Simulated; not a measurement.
# Fe2W2O8, a composed functional: a self-consistent calculation at fixed positions

Program: an electronic-structure code (development build), plane waves with its own PAW datasets. The cell is a known structure type with other elements put in, at an estimated volume. It was generated, and needn't be a real material.

## Input

Lengths are in Å, energies in eV and positions fractional. Keys for the starting density, mixing and convergence are left out.

```yaml
crystal:
  lattice:
    - [4.59444368, 0.0, 0.0]
    - [0.52990243, 5.69058697, 0.0]
    - [-0.12475595, -0.10182383, 4.82744785]
  atoms:
    - { symbol: Fe, position: [0.4977, 0.6621, 0.2458] }
    - { symbol: Fe, position: [0.5023, 0.3379, 0.7542] }
    - { symbol: W, position: [0.01607, 0.1769, 0.25208] }
    - { symbol: W, position: [0.98393, 0.8231, 0.74792] }
    - { symbol: O, position: [0.2526, 0.358, 0.4232] }
    - { symbol: O, position: [0.7474, 0.642, 0.5768] }
    - { symbol: O, position: [0.2178, 0.888, 0.4306] }
    - { symbol: O, position: [0.7822, 0.112, 0.5694] }
    - { symbol: O, position: [0.7388, 0.387, 0.0941] }
    - { symbol: O, position: [0.2612, 0.613, 0.9059] }
    - { symbol: O, position: [0.7763, 0.904, 0.0613] }
    - { symbol: O, position: [0.2237, 0.096, 0.9387] }
kpoints:
  mp_grid: { grid: [4, 3, 4], shift: [0.5, 0.5, 0.0] }
magnetization:
  spin_polarized: false
scf:
  occupations: { method: fermi_dirac }
  lower_state_search: "off"
hamiltonian:
  pseudopotentials: { kind: paw }
  xc:
    exchange: { pbe: { weight: 1.0, kappa: 0.773, mu: 0.2121 } }
    correlation: pbe
basis:
  ecutwfc: 420
```

## Result

- Free energy: -34234.0675 eV per cell, -2852.8390 eV per atom (its zero depends on the PAW datasets)
- Energy extrapolated to zero smearing: -34233.9172 eV per cell
- Valence electrons: 108
- k-points at the start of the run: 24
- Spin: not polarised

Electrons near each atom are the smooth valence density's integral over a sphere (radii in Å: Fe 1.40, W 1.40, O 0.95). The spheres may overlap, only waves up to 11 Å⁻¹ are summed, and the values aren't ionic charges.

| Atom | Electrons |
|---|---|
| Fe 1 | 16.03 |
| Fe 2 | 16.03 |
| W 3 | 13.86 |
| W 4 | 13.86 |
| O 5 | 5.83 |
| O 6 | 5.83 |
| O 7 | 5.82 |
| O 8 | 5.82 |
| O 9 | 5.80 |
| O 10 | 5.80 |
| O 11 | 5.78 |
| O 12 | 5.78 |

Long-wave Fourier components of the smooth valence density, as the integral over the cell of the density times exp(-iG·r), in electrons:

| h k l | d, Å | Re | Im |
|---|---|---|---|
| 0 1 0 | 5.689 | -2.75 | 0.00 |
| 0 0 1 | 4.827 | 0.09 | 0.00 |
| 1 0 0 | 4.573 | -4.07 | 0.00 |
| 1 1 0 | 3.737 | 22.5 | 0.00 |
| 0 1 -1 | 3.720 | -3.93 | 0.00 |
| 0 1 1 | 3.643 | 3.00 | 0.00 |
| 1 -1 0 | 3.414 | 24.8 | 0.00 |
| 1 0 -1 | 3.360 | -0.03 | 0.00 |
| 1 0 1 | 3.281 | -2.99 | 0.00 |
| 1 1 -1 | 3.004 | 34.4 | 0.00 |
| 1 1 1 | 2.908 | -30.3 | 0.00 |
| 0 2 0 | 2.845 | -14.2 | 0.00 |
| 1 -1 -1 | 2.794 | -28.3 | 0.00 |
| 1 -1 1 | 2.781 | 26.7 | 0.00 |

This state isn't known to be the ground state. Spin polarisation was switched off, and a magnetic state may lie much lower.
